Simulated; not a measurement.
# MoSr2O6Ni, r2SCAN: a self-consistent calculation at fixed positions

Program: an electronic-structure code (development build), plane waves with its own PAW datasets. The cell is a known structure type with other elements put in, then strained and with its atoms displaced. It was generated, and needn't be a real material.

## Input

Lengths are in Å, energies in eV and positions fractional. Keys for the starting density, mixing and convergence are left out.

```yaml
crystal:
  lattice:
    - [-0.125935, 4.082487, 4.078279]
    - [3.878676, 0.092403, 3.859942]
    - [3.865943, 3.851417, 0.105135]
  atoms:
    - { symbol: Mo, position: [0.988722, 0.995122, 0.034492] }
    - { symbol: Sr, position: [0.233897, 0.198491, 0.312154] }
    - { symbol: Sr, position: [0.740489, 0.75116, 0.760204] }
    - { symbol: O, position: [0.740662, 0.274812, 0.248216] }
    - { symbol: O, position: [0.231573, 0.736882, 0.268933] }
    - { symbol: O, position: [0.255117, 0.767257, 0.745614] }
    - { symbol: O, position: [0.714655, 0.261659, 0.775027] }
    - { symbol: O, position: [0.238411, 0.270767, 0.775127] }
    - { symbol: O, position: [0.745432, 0.760237, 0.216495] }
    - { symbol: Ni, position: [0.46267, 0.521939, 0.545442] }
kpoints:
  mp_grid: { grid: [4, 4, 4], shift: [0.0, 0.5, 0.5] }
magnetization:
  spin_polarized: false
scf:
  occupations: { method: fermi_dirac }
  lower_state_search: "off"
hamiltonian:
  pseudopotentials: { kind: paw }
  xc: r2scan
basis:
  ecutwfc: 500
```

## Result

- Free energy: -21341.2229 eV per cell, -2134.1223 eV per atom (its zero depends on the PAW datasets)
- Energy extrapolated to zero smearing: -21341.1402 eV per cell
- Valence electrons: 88
- k-points at the start of the run: 32
- Spin: not polarised

Electrons near each atom are the smooth valence density's integral over a sphere (radii in Å: Mo 1.40, Sr 1.40, O 0.95, Ni 1.38). The spheres may overlap, only waves up to 11 Å⁻¹ are summed, and the values aren't ionic charges.

| Atom | Electrons |
|---|---|
| Mo 1 | 13.33 |
| Sr 2 | 8.11 |
| Sr 3 | 8.04 |
| O 4 | 5.71 |
| O 5 | 5.76 |
| O 6 | 5.82 |
| O 7 | 5.71 |
| O 8 | 5.73 |
| O 9 | 5.73 |
| Ni 10 | 18.64 |

Long-wave Fourier components of the smooth valence density, as its integral over the cell times exp(-iG·r), in electrons:

| h k l | d, Å | Re | Im |
|---|---|---|---|
| 1 0 0 | 4.752 | -5.37 | -2.95 |
| 1 1 1 | 4.555 | -6.89 | 1.84 |
| 0 1 0 | 4.412 | -4.50 | 2.72 |
| 0 0 1 | 4.393 | -4.99 | 2.78 |
| 0 1 1 | 3.932 | 20.6 | -7.96 |
| 1 0 1 | 3.909 | 22.4 | 0.43 |
| 1 1 0 | 3.905 | 22.6 | 0.58 |
| 2 1 1 | 2.883 | 20.6 | -1.73 |
| 1 -1 0 | 2.820 | 19.1 | 2.97 |
| 1 0 -1 | 2.809 | 17.1 | 13.5 |
| 1 2 1 | 2.735 | 18.8 | -0.07 |
| 1 1 2 | 2.727 | 16.7 | -8.25 |
| 0 1 -1 | 2.656 | 17.7 | 4.88 |
| 2 0 1 | 2.442 | -6.13 | -2.84 |

This state isn't known to be the ground state.
